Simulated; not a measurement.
# Zn2Ca4N4, PBE: a self-consistent calculation at fixed positions

Program: an electronic-structure code (development build), plane waves with its own PAW datasets. The cell is strained, with displaced atoms. It was generated, and needn't be a real material.

## Input

Lengths are in Å, energies in eV and positions fractional. Keys for the starting density, mixing and convergence are left out.

```yaml
crystal:
  lattice:
    - [-1.872845, 1.767963, 6.377203]
    - [3.748594, 0.062447, -0.016856]
    - [0.124894, 7.221548, -0.007022]
  atoms:
    - { symbol: Zn, position: [0.996793, 0.993297, 0.992475] }
    - { symbol: Zn, position: [0.013083, 0.990881, 0.487783] }
    - { symbol: Ca, position: [0.679908, 0.349198, 0.322125] }
    - { symbol: Ca, position: [0.671695, 0.313598, 0.833182] }
    - { symbol: Ca, position: [0.328328, 0.681055, 0.163426] }
    - { symbol: Ca, position: [0.314681, 0.657079, 0.664994] }
    - { symbol: "N", position: [0.293795, 0.119083, 0.942117] }
    - { symbol: "N", position: [0.284351, 0.122452, 0.41941] }
    - { symbol: "N", position: [0.711243, 0.860688, 0.579402] }
    - { symbol: "N", position: [0.694895, 0.847068, 0.06499] }
kpoints:
  mp_grid: { grid: [3, 5, 3], shift: [0.0, 0.5, 0.5] }
magnetization:
  spin_polarized: false
scf:
  occupations: { method: fermi_dirac, width: 0.0258 }
  lower_state_search: "off"
hamiltonian:
  pseudopotentials: { kind: paw }
  xc: pbe
basis:
  ecutwfc: 420
```

## Result

- Free energy: -15447.8632 eV per cell, -1544.7863 eV per atom (its zero depends on the PAW datasets)
- Energy extrapolated to zero smearing: -15447.8632 eV per cell
- Valence electrons: 84
- k-points at the start of the run: 23
- Spin: not polarised

Electrons near each atom are the smooth valence density's integral over a sphere (radii in Å: Zn 1.40, Ca 1.40, N 1.02). The spheres may overlap, only waves up to 11 Å⁻¹ are summed, and the values aren't ionic charges.

| Atom | Electrons |
|---|---|
| Zn 1 | 11.69 |
| Zn 2 | 12.06 |
| Ca 3 | 8.46 |
| Ca 4 | 8.55 |
| Ca 5 | 8.61 |
| Ca 6 | 8.48 |
| N 7 | 4.74 |
| N 8 | 4.85 |
| N 9 | 4.69 |
| N 10 | 4.75 |

Long-wave Fourier components of the smooth valence density, as the integral over the cell of the density times exp(-iG·r), in electrons:

| h k l | d, Å | Re | Im |
|---|---|---|---|
| 0 0 1 | 6.948 | 1.11 | -0.79 |
| 1 0 0 | 6.370 | 1.50 | -0.90 |
| 1 0 1 | 5.496 | -1.96 | 1.46 |
| 1 0 -1 | 4.167 | -0.87 | 1.11 |
| 1 -1 0 | 3.603 | 12.4 | -2.06 |
| 0 1 0 | 3.586 | 16.6 | 1.83 |
| 0 0 2 | 3.474 | 14.8 | 1.32 |
| 1 0 2 | 3.471 | 13.5 | 0.96 |
| 0 1 1 | 3.340 | 1.17 | -0.13 |
| 1 -1 1 | 3.256 | -2.31 | -0.02 |
| 2 0 1 | 3.248 | 1.30 | 1.15 |
| 2 0 0 | 3.185 | -10.3 | -1.97 |
| 1 -1 -1 | 3.144 | 0.72 | 1.52 |
| 0 1 -1 | 3.053 | 0.51 | -0.39 |

This state isn't known to be the ground state.
